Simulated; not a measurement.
# Zr2Se8K2P2, a composed functional: a self-consistent calculation at fixed positions

Program: an electronic-structure code (development build), plane waves with its own PAW datasets. The cell is a known structure type with other elements put in, at an estimated volume. It was generated, and needn't be a real material.

## Input

Lengths are in Å, energies in eV and positions fractional. Keys for the starting density, mixing and convergence are left out.

```yaml
crystal:
  lattice:
    - [6.583868, 0.0, 0.0]
    - [0.0, 6.685026, 0.0]
    - [-2.640596, 0.0, 8.285573]
  atoms:
    - { symbol: Zr, position: [0.7287, 0.25, 0.54747] }
    - { symbol: Zr, position: [0.2713, 0.75, 0.45253] }
    - { symbol: Se, position: [0.0993, 0.25, 0.845] }
    - { symbol: Se, position: [0.9007, 0.75, 0.155] }
    - { symbol: Se, position: [0.1298, 0.25, 0.4471] }
    - { symbol: Se, position: [0.8702, 0.75, 0.5529] }
    - { symbol: Se, position: [0.4951, 0.0018, 0.2558] }
    - { symbol: Se, position: [0.5049, 0.5018, 0.7442] }
    - { symbol: Se, position: [0.5049, 0.9982, 0.7442] }
    - { symbol: Se, position: [0.4951, 0.4982, 0.2558] }
    - { symbol: K, position: [0.7735, 0.25, 0.0695] }
    - { symbol: K, position: [0.2265, 0.75, 0.9305] }
    - { symbol: P, position: [0.3015, 0.25, 0.6963] }
    - { symbol: P, position: [0.6985, 0.75, 0.3037] }
kpoints:
  mp_grid: { grid: [3, 3, 2], shift: [0.5, 0.5, 0.5] }
magnetization:
  spin_polarized: false
scf:
  occupations: { method: fermi_dirac }
  lower_state_search: "off"
hamiltonian:
  pseudopotentials: { kind: paw }
  xc: { exchange: r2scan, correlation: pbesol }
basis:
  ecutwfc: 500
```

## Result

- Free energy: -56899.7519 eV per cell, -4064.2680 eV per atom (its zero depends on the PAW datasets)
- Energy extrapolated to zero smearing: -56899.6267 eV per cell
- Valence electrons: 180
- k-points at the start of the run: 6
- Spin: not polarised

Electrons near each atom are the smooth valence density's integral over a sphere (radii in Å: Zr 1.40, Se 1.40, K 1.40, P 1.39). The spheres may overlap, only waves up to 11 Å⁻¹ are summed, and the values aren't ionic charges.

| Atom | Electrons |
|---|---|
| Zr 1 | 9.72 |
| Zr 2 | 9.72 |
| Se 3 | 15.26 |
| Se 4 | 15.26 |
| Se 5 | 15.23 |
| Se 6 | 15.23 |
| Se 7 | 15.28 |
| Se 8 | 15.28 |
| Se 9 | 15.28 |
| Se 10 | 15.28 |
| K 11 | 7.84 |
| K 12 | 7.84 |
| P 13 | 5.63 |
| P 14 | 5.63 |

Long-wave Fourier components of the smooth valence density, as its integral over the cell times exp(-iG·r), in electrons:

| h k l | d, Å | Re | Im |
|---|---|---|---|
| 0 0 1 | 8.286 | -22.4 | 0.00 |
| 1 0 0 | 6.273 | -17.4 | 0.00 |
| 1 0 -1 | 5.945 | -10.8 | 0.00 |
| 0 1 1 | 5.203 | 19.2 | 0.00 |
| 0 1 -1 | 5.203 | -19.2 | 0.00 |
| 1 1 0 | 4.574 | -11.0 | 0.00 |
| 1 -1 0 | 4.574 | 11.0 | 0.00 |
| 1 1 -1 | 4.442 | -1.75 | 0.00 |
| 1 -1 -1 | 4.442 | 1.75 | 0.00 |
| 1 0 1 | 4.399 | 12.1 | 0.00 |
| 0 0 2 | 4.143 | -23.8 | 0.00 |
| 1 0 -2 | 4.072 | 17.5 | 0.00 |
| 1 1 1 | 3.675 | 16.2 | 0.00 |
| 1 -1 1 | 3.675 | -16.2 | 0.00 |

This state isn't known to be the ground state.
